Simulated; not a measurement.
# CeFe5, r2SCAN: a self-consistent calculation at fixed positions

Program: an electronic-structure code (development build), plane waves with its own PAW datasets. The cell matches entry 1524975 of the Crystallography Open Database, at 1.029 times its volume per atom.

## Input

Lengths are in Å, energies in eV and positions fractional. Keys for the starting density, mixing and convergence are left out.

```yaml
crystal:
  lattice:
    - [4.90656982, 0.0, 0.0]
    - [-2.45328491, 4.24921061, 0.0]
    - [0.0, 0.0, 4.03832907]
  atoms:
    - { symbol: Ce, position: [0.0, 0.0, 0.0], spin: 1.0 }
    - { symbol: Fe, position: [0.3333, 0.6667, 0.0], spin: 4.0 }
    - { symbol: Fe, position: [0.6666, 0.3333, 0.0], spin: 4.0 }
    - { symbol: Fe, position: [0.5, 0.0, 0.5], spin: 4.0 }
    - { symbol: Fe, position: [0.5, 0.5, 0.5], spin: 4.0 }
    - { symbol: Fe, position: [0.0, 0.5, 0.5], spin: 4.0 }
kpoints:
  mp_grid: { grid: [4, 4, 5], shift: [0.0, 0.0, 0.5] }
magnetization:
  spin_polarized: true
scf:
  occupations: { method: fermi_dirac, width: 0.0182 }
hamiltonian:
  pseudopotentials: { kind: paw }
  xc: r2scan
basis:
  ecutwfc: 500
```

## Result

- Free energy: -29018.6759 eV per cell, -4836.4460 eV per atom (its zero depends on the PAW datasets)
- Energy extrapolated to zero smearing: -29018.6743 eV per cell
- Valence electrons: 92
- k-points at the start of the run: 21
- Spin: collinear
- Total spin moment of the cell: about 10.9 μB

Electrons near each atom are the smooth valence density's integral over a sphere (radii in Å: Ce 1.40, Fe 1.40). The spheres may overlap, only waves up to 11 Å⁻¹ are summed, and the values aren't ionic charges. The spin moments are the program's own, from other spheres that don't overlap.

| Atom | Electrons | Spin moment, μB |
|---|---|---|
| Ce 1 | 9.48 | -0.90 |
| Fe 2 | 16.01 | 2.57 |
| Fe 3 | 16.01 | 2.57 |
| Fe 4 | 16.02 | 2.63 |
| Fe 5 | 16.01 | 2.63 |
| Fe 6 | 16.01 | 2.63 |

Long-wave Fourier components of the smooth valence density, as its integral over the cell times exp(-iG·r), in electrons:

| h k l | d, Å | Re | Im |
|---|---|---|---|
| 1 0 0 | 4.249 | -19.6 | 0.00 |
| 1 -1 0 | 4.249 | -19.6 | 0.00 |
| 0 1 0 | 4.249 | -19.6 | 0.00 |
| 0 0 1 | 4.038 | -6.32 | 0.00 |
| 1 0 1 | 2.927 | 4.34 | 0.00 |
| 1 0 -1 | 2.927 | 4.34 | 0.00 |
| 1 -1 1 | 2.927 | 4.34 | 0.00 |
| 1 -1 -1 | 2.927 | 4.34 | 0.00 |
| 0 1 1 | 2.927 | 4.34 | 0.00 |
| 0 1 -1 | 2.927 | 4.34 | 0.00 |
| 2 -1 0 | 2.453 | 13.0 | 0.01 |
| 1 1 0 | 2.453 | 13.0 | 0.01 |
| 1 -2 0 | 2.453 | 13.0 | 0.01 |
| 2 0 0 | 2.125 | 19.5 | -0.01 |

This state isn't known to be the ground state. An open f shell has many self-consistent states, and a run often ends in a higher one.
